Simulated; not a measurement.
# Hg3Tb, HSE06: a self-consistent calculation at fixed positions

Program: an electronic-structure code (development build), plane waves with its own PAW datasets. The cell is a known structure type with other elements put in, at an estimated volume. It was generated, and needn't be a real material.

## Input

Lengths are in Å, energies in eV and positions fractional. Keys for the starting density, mixing and convergence are left out.

```yaml
crystal:
  lattice:
    - [4.56906639, 0.0, 0.0]
    - [0.0, 4.56906639, 0.0]
    - [0.0, 0.0, 4.56906639]
  atoms:
    - { symbol: Hg, position: [0.0, 0.5, 0.5], spin: 0.0 }
    - { symbol: Hg, position: [0.5, 0.0, 0.5], spin: 0.0 }
    - { symbol: Hg, position: [0.5, 0.5, 0.0], spin: 0.0 }
    - { symbol: Tb, position: [0.0, 0.0, 0.0], spin: 6.0 }
kpoints:
  mp_grid: { grid: [2, 2, 2], shift: [0, 0, 0] }
magnetization:
  spin_polarized: true
scf:
  occupations: { method: fermi_dirac }
hamiltonian:
  pseudopotentials: { kind: paw }
  xc: hse06
basis:
  ecutwfc: 420
```

## Result

The hybrid ran on the mesh above. Its free energy and density were then corrected to a 4×4×4 mesh, by adding the change that a PBE run showed between the two meshes.

- Free energy: -51397.1697 eV per cell, -12849.2924 eV per atom (its zero depends on the PAW datasets)
- Valence electrons: 79
- Spin: collinear
- Total spin moment of the cell: about 7.0 μB

Electrons near each atom are the smooth valence density's integral over a sphere (radii in Å: Hg 1.40, Tb 1.40). The spheres may overlap, only waves up to 11 Å⁻¹ are summed, and the values aren't ionic charges. The spin moments are the program's own, from other spheres that don't overlap.

| Atom | Electrons | Spin moment, μB |
|---|---|---|
| Hg 1 | 18.61 | 0.17 |
| Hg 2 | 18.61 | 0.17 |
| Hg 3 | 18.63 | 0.12 |
| Tb 4 | 16.57 | 6.43 |

Long-wave Fourier components of the smooth valence density, as the integral over the cell of the density times exp(-iG·r), in electrons:

| h k l | d, Å | Re | Im |
|---|---|---|---|
| 0 0 1 | 4.569 | -1.43 | 0.00 |
| 0 1 0 | 4.569 | -1.45 | 0.00 |
| 1 0 0 | 4.569 | -1.45 | 0.00 |
| 0 1 1 | 3.231 | -1.26 | 0.00 |
| 0 1 -1 | 3.231 | -1.26 | 0.00 |
| 1 0 1 | 3.231 | -1.26 | 0.00 |
| 1 0 -1 | 3.231 | -1.26 | 0.00 |
| 1 1 0 | 3.231 | -1.25 | 0.00 |
| 1 -1 0 | 3.231 | -1.25 | 0.00 |
| 1 1 1 | 2.638 | 43.4 | 0.00 |
| 1 1 -1 | 2.638 | 43.4 | 0.00 |
| 1 -1 1 | 2.638 | 43.4 | 0.00 |
| 1 -1 -1 | 2.638 | 43.4 | 0.00 |
| 0 0 2 | 2.284 | 37.1 | 0.00 |

This state isn't known to be the ground state. The atoms' spin moments are those before the correction to the finer mesh. A hybrid can settle in a wrong state on a partly filled d or f shell, so these values are doubtful.
